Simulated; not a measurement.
# Be2Cd2Sb2, PBE: a self-consistent calculation at fixed positions

Program: an electronic-structure code (development build), plane waves with its own PAW datasets. The cell is a known structure type with other elements put in, then strained and with its atoms displaced. It was generated, and needn't be a real material.

## Input

Lengths are in Å, energies in eV and positions fractional. Keys for the starting density, mixing and convergence are left out.

```yaml
crystal:
  lattice:
    - [4.470363, -0.026796, 0.01821]
    - [-2.258387, 3.926001, -0.039552]
    - [0.029542, -0.057036, 7.250658]
  atoms:
    - { symbol: Be, position: [0.408529, 0.714985, 0.996254] }
    - { symbol: Be, position: [0.709636, 0.346738, 0.525435] }
    - { symbol: Cd, position: [0.073745, 0.018157, 0.137934] }
    - { symbol: Cd, position: [0.01944, 0.048142, 0.674508] }
    - { symbol: Sb, position: [0.295355, 0.608148, 0.374217] }
    - { symbol: Sb, position: [0.678074, 0.299439, 0.89949] }
kpoints:
  mp_grid: { grid: [5, 5, 3], shift: [0.5, 0.0, 0.5] }
magnetization:
  spin_polarized: false
scf:
  occupations: { method: fermi_dirac, width: 0.026 }
  lower_state_search: "off"
hamiltonian:
  pseudopotentials: { kind: paw }
  xc: pbe
basis:
  ecutwfc: 420
```

## Result

- Free energy: -29660.9283 eV per cell, -4943.4880 eV per atom (its zero depends on the PAW datasets)
- Energy extrapolated to zero smearing: -29660.9244 eV per cell
- Valence electrons: 74
- k-points at the start of the run: 38
- Spin: not polarised

Electrons near each atom are the smooth valence density's integral over a sphere (radii in Å: Be 1.31, Cd 1.40, Sb 1.40). The spheres may overlap, only waves up to 11 Å⁻¹ are summed, and the values aren't ionic charges.

| Atom | Electrons |
|---|---|
| Be 1 | 1.63 |
| Be 2 | 1.53 |
| Cd 3 | 18.78 |
| Cd 4 | 18.74 |
| Sb 5 | 13.09 |
| Sb 6 | 13.20 |

Long-wave Fourier components of the smooth valence density, as its integral over the cell times exp(-iG·r), in electrons:

| h k l | d, Å | Re | Im |
|---|---|---|---|
| 0 0 1 | 7.250 | 4.90 | 1.00 |
| 0 1 0 | 3.912 | 18.0 | -9.69 |
| 1 -1 0 | 3.901 | 17.1 | 0.13 |
| 1 0 0 | 3.862 | 20.6 | -9.05 |
| 0 0 2 | 3.625 | -6.63 | -7.31 |
| 0 1 -1 | 3.465 | -6.39 | -14.8 |
| 1 -1 1 | 3.457 | 3.87 | -14.5 |
| 0 1 1 | 3.421 | 18.8 | -4.78 |
| 1 -1 -1 | 3.414 | -4.97 | -15.8 |
| 1 0 -1 | 3.409 | 15.2 | 6.97 |
| 1 0 1 | 3.407 | -15.5 | 11.6 |
| 0 1 -2 | 2.680 | -7.55 | 30.4 |
| 1 -1 2 | 2.675 | -15.6 | -32.2 |
| 1 0 -2 | 2.644 | -4.42 | 30.3 |

This state isn't known to be the ground state.
